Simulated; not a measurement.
# F6OsGe, RPBE with spin-orbit coupling: a self-consistent calculation at fixed positions

Program: an electronic-structure code (development build), plane waves with its own PAW datasets. The cell is a known structure type with other elements put in, at an estimated volume. It was generated, and needn't be a real material.

## Input

Lengths are in Å, energies in eV and positions fractional. Keys for the starting density, mixing and convergence are left out.

```yaml
crystal:
  lattice:
    - [2.509982, 4.347411, 0.0]
    - [-2.509982, 4.347411, 0.0]
    - [0.0, -2.898274, 4.627829]
  atoms:
    - { symbol: F, position: [0.244, 0.624, 0.775] }
    - { symbol: F, position: [0.907, 0.244, 0.775] }
    - { symbol: F, position: [0.624, 0.907, 0.775] }
    - { symbol: F, position: [0.756, 0.376, 0.225] }
    - { symbol: F, position: [0.093, 0.756, 0.225] }
    - { symbol: F, position: [0.376, 0.093, 0.225] }
    - { symbol: Os, position: [0.0, 0.0, 0.0], spin: 2, spin_axis: [0.5, 0.86603, 0.0] }
    - { symbol: Ge, position: [0.5, 0.5, 0.5] }
kpoints:
  mp_grid: { grid: [4, 4, 4], shift: [0.0, 0.0, 0.0] }
magnetization:
  noncollinear: true
  spin_orbit: true
scf:
  occupations: { method: fermi_dirac }
hamiltonian:
  pseudopotentials: { kind: paw_fr }
  xc: rpbe
basis:
  ecutwfc: 420
```

## Result

- Free energy: -20586.3740 eV per cell, -2573.2968 eV per atom (its zero depends on the PAW datasets)
- Energy extrapolated to zero smearing: -20586.3317 eV per cell
- Valence electrons: 72
- k-points at the start of the run: 36
- Spin: spinor wavefunctions
- Total spin moment of the cell: about (0.0, 0.0, -1.6) μB

Electrons near each atom are the smooth valence density's integral over a sphere (radii in Å: F 0.96, Os 1.40, Ge 1.40). The spheres may overlap, only waves up to 11 Å⁻¹ are summed, and the values aren't ionic charges. The spin moments are the program's own, under a smooth weight round each atom that overlaps its neighbours', so an atom can show some of a neighbour's spin and they needn't add up to the total.

| Atom | Electrons | Spin moment (x, y, z), μB |
|---|---|---|
| F 1 | 6.81 | -0.01, 0.00, -0.15 |
| F 2 | 6.81 | 0.01, -0.01, -0.15 |
| F 3 | 6.81 | 0.01, 0.01, -0.15 |
| F 4 | 6.81 | -0.01, 0.00, -0.15 |
| F 5 | 6.81 | 0.01, -0.01, -0.15 |
| F 6 | 6.81 | 0.01, 0.01, -0.15 |
| Os 7 | 16.11 | 0.02, 0.01, -0.97 |
| Ge 8 | 12.84 | 0.00, 0.00, -0.03 |

Long-wave Fourier components of the smooth valence density, as its integral over the cell times exp(-iG·r), in electrons:

| h k l | d, Å | Re | Im |
|---|---|---|---|
| 0 0 1 | 4.628 | 6.60 | 0.00 |
| 0 1 0 | 4.149 | 2.33 | 0.00 |
| 1 0 0 | 4.149 | 2.33 | 0.00 |
| 1 1 -1 | 4.149 | 2.33 | 0.00 |
| 0 1 -1 | 3.684 | 24.3 | 0.00 |
| 1 0 -1 | 3.684 | 24.3 | 0.00 |
| 1 1 0 | 3.684 | 24.3 | 0.00 |
| 0 1 1 | 2.712 | 14.8 | 0.00 |
| 1 0 1 | 2.712 | 14.8 | 0.00 |
| 1 1 -2 | 2.712 | 14.8 | 0.00 |
| 1 -1 0 | 2.510 | 1.80 | 0.00 |
| 1 2 -1 | 2.510 | 1.81 | 0.00 |
| 2 1 -1 | 2.510 | 1.81 | 0.00 |
| 0 1 -2 | 2.340 | -2.24 | 0.00 |

This state isn't known to be the ground state.
